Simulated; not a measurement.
# Br2, r2SCAN0: a self-consistent calculation at fixed positions

Program: an electronic-structure code (development build), plane waves with its own PAW datasets. The cell is a known structure type with other elements put in, at an estimated volume. It was generated, and needn't be a real material.

## Input

Lengths are in Å, energies in eV and positions fractional. Keys for the starting density, mixing and convergence are left out.

```yaml
crystal:
  lattice:
    - [1.793744, 3.106852, 0.0]
    - [-1.793744, 3.106852, 0.0]
    - [0.0, 0.0, 5.61515]
  atoms:
    - { symbol: Br, position: [0.33333, 0.33334, 0.25] }
    - { symbol: Br, position: [0.66666, 0.66667, 0.75] }
kpoints:
  mp_grid: { grid: [4, 4, 2], shift: [0, 0, 0] }
magnetization:
  spin_polarized: false
scf:
  occupations: { method: fermi_dirac }
hamiltonian:
  pseudopotentials: { kind: paw }
  xc: r2scan0
basis:
  ecutwfc: 500
```

## Result

The hybrid ran on the mesh above. Its free energy and density were then corrected to a 6×6×3 mesh, by adding the change that an r2SCAN run showed between the two meshes.

- Free energy: -5582.0353 eV per cell, -2791.0177 eV per atom (its zero depends on the PAW datasets)
- Valence electrons: 14
- k-points at the start of the run: 8
- Spin: not polarised

Electrons near each atom are the smooth valence density's integral over a sphere (radii in Å: Br 1.40). The spheres may overlap, only waves up to 11 Å⁻¹ are summed, and the values aren't ionic charges.

| Atom | Electrons |
|---|---|
| Br 1 | 5.70 |
| Br 2 | 5.70 |

Long-wave Fourier components of the smooth valence density, as its integral over the cell times exp(-iG·r), in electrons:

| h k l | d, Å | Re | Im |
|---|---|---|---|
| 1 1 0 | 3.107 | -2.90 | 0.00 |
| 0 1 0 | 3.107 | -2.90 | 0.00 |
| 1 0 0 | 3.107 | -2.90 | 0.00 |
| 0 0 2 | 2.808 | -4.87 | 0.00 |
| 1 1 1 | 2.719 | 3.84 | 0.00 |
| 1 1 -1 | 2.719 | -3.84 | 0.00 |
| 0 1 1 | 2.719 | -3.84 | 0.00 |
| 0 1 -1 | 2.719 | 3.84 | 0.00 |
| 1 0 1 | 2.719 | -3.84 | 0.00 |
| 1 0 -1 | 2.719 | 3.84 | 0.00 |
| 1 1 2 | 2.083 | 0.94 | 0.00 |
| 1 1 -2 | 2.083 | 0.94 | 0.00 |
| 0 1 2 | 2.083 | 0.94 | 0.00 |
| 0 1 -2 | 2.083 | 0.94 | 0.00 |

A later search on this cell and these settings reached a state 6.0 meV per atom lower, so the state above isn't the ground state.
